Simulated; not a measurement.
# Ni2Sb2, PBE0: a self-consistent calculation at fixed positions

Program: an electronic-structure code (development build), plane waves with its own PAW datasets. The cell is strained, with displaced atoms. It was generated, and needn't be a real material.

## Input

Lengths are in Å, energies in eV and positions fractional. Keys for the starting density, mixing and convergence are left out.

```yaml
crystal:
  lattice:
    - [3.798776, -0.007086, -0.015942]
    - [-1.905524, 3.294675, 0.029604]
    - [-0.020808, 0.032604, 4.930021]
  atoms:
    - { symbol: Ni, position: [0.977452, 0.950736, 0.999502], spin: 2.0 }
    - { symbol: Ni, position: [0.0029, 0.971127, 0.508258], spin: 2.0 }
    - { symbol: Sb, position: [0.354058, 0.67824, 0.253083] }
    - { symbol: Sb, position: [0.669767, 0.320453, 0.75273] }
kpoints:
  mp_grid: { grid: [6, 6, 4], shift: [0, 0, 0] }
magnetization:
  spin_polarized: true
scf:
  occupations: { method: fermi_dirac, width: 0.0447 }
hamiltonian:
  pseudopotentials: { kind: paw }
  xc: pbe0
basis:
  ecutwfc: 420
```

## Result

- Free energy: -24652.3018 eV per cell, -6163.0755 eV per atom (its zero depends on the PAW datasets)
- Energy extrapolated to zero smearing: -24652.3015 eV per cell
- Valence electrons: 66
- k-points at the start of the run: 76
- Spin: collinear, with every site's spin moment under 0.01 μB

Electrons near each atom are the smooth valence density's integral over a sphere (radii in Å: Ni 1.38, Sb 1.40). The spheres may overlap, only waves up to 11 Å⁻¹ are summed, and the values aren't ionic charges.

| Atom | Electrons |
|---|---|
| Ni 1 | 18.35 |
| Ni 2 | 18.34 |
| Sb 3 | 13.38 |
| Sb 4 | 13.41 |

Long-wave Fourier components of the smooth valence density, as its integral over the cell times exp(-iG·r), in electrons:

| h k l | d, Å | Re | Im |
|---|---|---|---|
| 0 0 1 | 4.930 | 0.00 | 0.89 |
| 1 -1 0 | 3.295 | 18.3 | -4.46 |
| 0 1 0 | 3.291 | 19.4 | 6.93 |
| 1 0 0 | 3.285 | 18.0 | 2.55 |
| 1 -1 -1 | 2.757 | -14.1 | 0.56 |
| 0 1 1 | 2.754 | 14.3 | 2.15 |
| 1 0 -1 | 2.734 | 13.5 | 0.61 |
| 1 0 1 | 2.733 | -13.7 | 4.08 |
| 1 -1 1 | 2.722 | 14.1 | -0.24 |
| 0 1 -1 | 2.720 | -14.9 | 0.59 |
| 0 0 2 | 2.465 | 9.72 | -0.66 |
| 1 -1 -2 | 1.987 | 26.7 | -3.07 |
| 0 1 2 | 1.985 | 25.3 | 3.90 |
| 1 0 -2 | 1.972 | 26.9 | 2.05 |

This state isn't known to be the ground state.
